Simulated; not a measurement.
# Ag6Sn2, a composed functional: a self-consistent calculation at fixed positions

Program: an electronic-structure code (development build), plane waves with its own PAW datasets. The cell matches entry 9011118 of the Crystallography Open Database, at 1.007 times its volume per atom.

## Input

Lengths are in Å, energies in eV and positions fractional. Keys for the starting density, mixing and convergence are left out.

```yaml
crystal:
  lattice:
    - [5.982445, 0.0, 0.0]
    - [0.0, 4.79177, 0.0]
    - [0.0, 0.0, 5.196848]
  atoms:
    - { symbol: Ag, position: [0.0, 0.25, 0.6631] }
    - { symbol: Ag, position: [0.5, 0.25, 0.6631] }
    - { symbol: Ag, position: [0.5, 0.75, 0.3369] }
    - { symbol: Ag, position: [0.0, 0.75, 0.3369] }
    - { symbol: Ag, position: [0.25, 0.75, 0.8277] }
    - { symbol: Ag, position: [0.75, 0.25, 0.1723] }
    - { symbol: Sn, position: [0.25, 0.25, 0.1687] }
    - { symbol: Sn, position: [0.75, 0.75, 0.8313] }
kpoints:
  mp_grid: { grid: [2, 3, 2], shift: [0, 0, 0] }
magnetization:
  spin_polarized: false
scf:
  occupations: { method: fermi_dirac, width: 0.0336 }
hamiltonian:
  pseudopotentials: { kind: paw }
  xc: { exchange: pbe, correlation: pbe, exx: { coeff: 0.224 } }
basis:
  ecutwfc: 420
```

## Result

The hybrid ran on the mesh above. Its free energy and density were then corrected to a 3×4×4 mesh, by adding the change that a PBE run showed between the two meshes.

- Free energy: -57612.2884 eV per cell, -7201.5360 eV per atom (its zero depends on the PAW datasets)
- Valence electrons: 142
- k-points at the start of the run: 8
- Spin: not polarised

Electrons near each atom are the smooth valence density's integral over a sphere (radii in Å: Ag 1.40, Sn 1.40). The spheres may overlap, only waves up to 11 Å⁻¹ are summed, and the values aren't ionic charges.

| Atom | Electrons |
|---|---|
| Ag 1 | 18.11 |
| Ag 2 | 18.11 |
| Ag 3 | 18.11 |
| Ag 4 | 18.11 |
| Ag 5 | 18.11 |
| Ag 6 | 18.11 |
| Sn 7 | 12.22 |
| Sn 8 | 12.22 |

Long-wave Fourier components of the smooth valence density, as its integral over the cell times exp(-iG·r), in electrons:

| h k l | d, Å | Re | Im |
|---|---|---|---|
| 0 0 1 | 5.197 | -7.59 | 0.00 |
| 1 0 1 | 3.923 | 8.91 | 0.00 |
| 1 0 -1 | 3.923 | -8.91 | 0.00 |
| 1 1 0 | 3.740 | 9.74 | 0.00 |
| 1 -1 0 | 3.740 | -9.74 | 0.00 |
| 0 1 1 | 3.523 | 7.06 | 0.00 |
| 0 1 -1 | 3.523 | -7.06 | 0.00 |
| 1 1 1 | 3.036 | 3.94 | 0.00 |
| 1 1 -1 | 3.036 | 3.94 | 0.00 |
| 1 -1 1 | 3.036 | -3.94 | 0.00 |
| 1 -1 -1 | 3.036 | -3.94 | 0.00 |
| 2 0 0 | 2.991 | 9.04 | 0.00 |
| 0 0 2 | 2.598 | -40.8 | 0.00 |
| 2 0 1 | 2.592 | -40.7 | 0.00 |

This state isn't known to be the ground state.
